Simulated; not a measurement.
# Sb6P6, r2SCAN: a self-consistent calculation at fixed positions

Program: an electronic-structure code (development build), plane waves with its own PAW datasets. The cell is a slab in vacuum. It was generated, and needn't be a real material.

## Input

Lengths are in Å, energies in eV and positions fractional. Keys for the starting density, mixing and convergence are left out.

```yaml
crystal:
  lattice:
    - [3.855077, 0.0, 0.0]
    - [1.926426, -3.59011, 0.0]
    - [0.0, 0.0, 34.67537552]
  atoms:
    - { symbol: Sb, position: [0.225733, 0.271355, 0.28421305] }
    - { symbol: Sb, position: [0.914521, 0.866751, 0.37536197] }
    - { symbol: Sb, position: [0.631595, 0.434476, 0.47191461] }
    - { symbol: Sb, position: [0.351094, 0.028382, 0.56388505] }
    - { symbol: Sb, position: [0.04328, 0.604354, 0.65917369] }
    - { symbol: Sb, position: [0.778115, 0.166771, 0.75486927] }
    - { symbol: P, position: [0.934821, 0.880316, 0.24513073] }
    - { symbol: P, position: [0.621414, 0.471643, 0.33810289] }
    - { symbol: P, position: [0.326524, 0.034198, 0.4323382] }
    - { symbol: P, position: [0.048903, 0.622592, 0.52696184] }
    - { symbol: P, position: [0.761394, 0.195446, 0.62302631] }
    - { symbol: P, position: [0.491397, 0.728277, 0.71402887] }
kpoints:
  mp_grid: { grid: [5, 5, 1], shift: [0.0, 0.5, 0.0] }
magnetization:
  spin_polarized: false
scf:
  occupations: { method: fermi_dirac }
  lower_state_search: "off"
hamiltonian:
  pseudopotentials: { kind: paw }
  xc: r2scan
efield:
  axis: 3
  dipole_correction: true
basis:
  ecutwfc: 500
```

## Result

- Free energy: -43546.5073 eV per cell, -3628.8756 eV per atom (its zero depends on the PAW datasets)
- Energy extrapolated to zero smearing: -43546.4397 eV per cell
- Valence electrons: 120
- k-points at the start of the run: 13
- Spin: not polarised

Electrons near each atom are the smooth valence density's integral over a sphere (radii in Å: Sb 1.40, P 1.39). The spheres may overlap, only waves up to 11 Å⁻¹ are summed, and the values aren't ionic charges.

| Atom | Electrons |
|---|---|
| Sb 1 | 13.04 |
| Sb 2 | 13.09 |
| Sb 3 | 13.07 |
| Sb 4 | 13.09 |
| Sb 5 | 13.12 |
| Sb 6 | 13.01 |
| P 7 | 4.24 |
| P 8 | 4.51 |
| P 9 | 4.45 |
| P 10 | 4.53 |
| P 11 | 4.50 |
| P 12 | 4.46 |

Long-wave Fourier components of the smooth valence density, as its integral over the cell times exp(-iG·r), in electrons:

| h k l | d, Å | Re | Im |
|---|---|---|---|
| 0 0 1 | 34.675 | -66.3 | 3.49 |
| 0 0 2 | 17.338 | -13.6 | 1.96 |
| 0 0 3 | 11.559 | 18.9 | -3.06 |
| 0 0 4 | 8.669 | 12.9 | -4.53 |
| 0 0 5 | 6.935 | -8.78 | 3.55 |
| 0 0 6 | 5.779 | -9.38 | 5.47 |
| 0 0 7 | 4.954 | -0.25 | -1.09 |
| 0 0 8 | 4.334 | 11.4 | -10.1 |
| 0 0 9 | 3.853 | 5.31 | -2.76 |
| 0 1 0 | 3.590 | 3.70 | -8.43 |
| 0 1 1 | 3.571 | -0.47 | -1.36 |
| 0 1 -1 | 3.571 | 1.05 | -0.56 |
| 0 1 2 | 3.515 | 0.37 | 10.6 |
| 0 1 -2 | 3.515 | -5.74 | 4.94 |

This state isn't known to be the ground state.
